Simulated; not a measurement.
# Fe2Li2P2PrB6, r2SCAN: a self-consistent calculation at fixed positions

Program: an electronic-structure code (development build), plane waves with its own PAW datasets. The cell is a stack of two films. It was generated, and needn't be a real material.

## Input

Lengths are in Å, energies in eV and positions fractional. Keys for the starting density, mixing and convergence are left out.

```yaml
crystal:
  lattice:
    - [3.952247, 0.052403, 0.074179]
    - [-0.052403, -3.936421, 0.050321]
    - [0.200511, -0.136022, 10.98858]
  atoms:
    - { symbol: Fe, position: [0.31079, 0.849143, 0.264549] }
    - { symbol: Fe, position: [0.821303, 0.328877, 0.246339] }
    - { symbol: Li, position: [0.311194, 0.326118, 0.134341] }
    - { symbol: Li, position: [0.768259, 0.764279, 0.387852] }
    - { symbol: P, position: [0.299686, 0.325295, 0.374769] }
    - { symbol: P, position: [0.789267, 0.8074, 0.133095] }
    - { symbol: Pr, position: [0.973737, 0.439905, 0.910698] }
    - { symbol: B, position: [0.506853, 0.958484, 0.574351] }
    - { symbol: B, position: [0.485057, 0.923144, 0.815641] }
    - { symbol: B, position: [0.498098, 0.667085, 0.694109] }
    - { symbol: B, position: [0.466943, 0.261896, 0.697298] }
    - { symbol: B, position: [0.187412, 0.978084, 0.692366] }
    - { symbol: B, position: [0.765804, 0.943906, 0.689787] }
kpoints:
  mp_grid: { grid: [5, 5, 2], shift: [0.5, 0.0, 0.5] }
magnetization:
  spin_polarized: false
scf:
  occupations: { method: fermi_dirac }
  lower_state_search: standard
hamiltonian:
  pseudopotentials: { kind: paw }
  xc: r2scan
basis:
  ecutwfc: 500
```

## Result

- Free energy: -18784.9498 eV per cell, -1444.9961 eV per atom (its zero depends on the PAW datasets)
- Energy extrapolated to zero smearing: -18784.6952 eV per cell
- Valence electrons: 79
- k-points at the start of the run: 25
- Spin: not polarised

Electrons near each atom are the smooth valence density's integral over a sphere (radii in Å: Fe 1.40, Li 1.40, P 1.39, Pr 1.40, B 1.15). The spheres may overlap, only waves up to 11 Å⁻¹ are summed, and the values aren't ionic charges.

| Atom | Electrons |
|---|---|
| Fe 1 | 16.03 |
| Fe 2 | 16.04 |
| Li 3 | 3.29 |
| Li 4 | 3.11 |
| P 5 | 4.64 |
| P 6 | 4.75 |
| Pr 7 | 10.31 |
| B 8 | 3.08 |
| B 9 | 3.20 |
| B 10 | 3.96 |
| B 11 | 3.71 |
| B 12 | 3.65 |
| B 13 | 3.89 |

Long-wave Fourier components of the smooth valence density, as its integral over the cell times exp(-iG·r), in electrons:

| h k l | d, Å | Re | Im |
|---|---|---|---|
| 0 0 1 | 10.980 | 3.27 | -20.8 |
| 0 0 2 | 5.490 | -32.2 | 4.09 |
| 1 0 0 | 3.949 | 0.80 | 0.77 |
| 0 1 0 | 3.934 | -0.51 | -1.14 |
| 1 0 1 | 3.761 | 8.17 | 1.28 |
| 0 1 1 | 3.735 | -8.53 | -2.79 |
| 0 1 -1 | 3.674 | -6.48 | -3.71 |
| 1 0 -1 | 3.672 | 8.94 | 4.44 |
| 0 0 3 | 3.660 | 5.32 | 23.4 |
| 1 0 2 | 3.264 | 6.08 | 7.06 |
| 0 1 2 | 3.238 | -5.11 | -5.96 |
| 0 1 -2 | 3.159 | -4.94 | 5.35 |
| 1 0 -2 | 3.150 | 2.11 | -4.10 |
| 1 -1 0 | 2.826 | -20.7 | -0.85 |

This state isn't known to be the ground state.
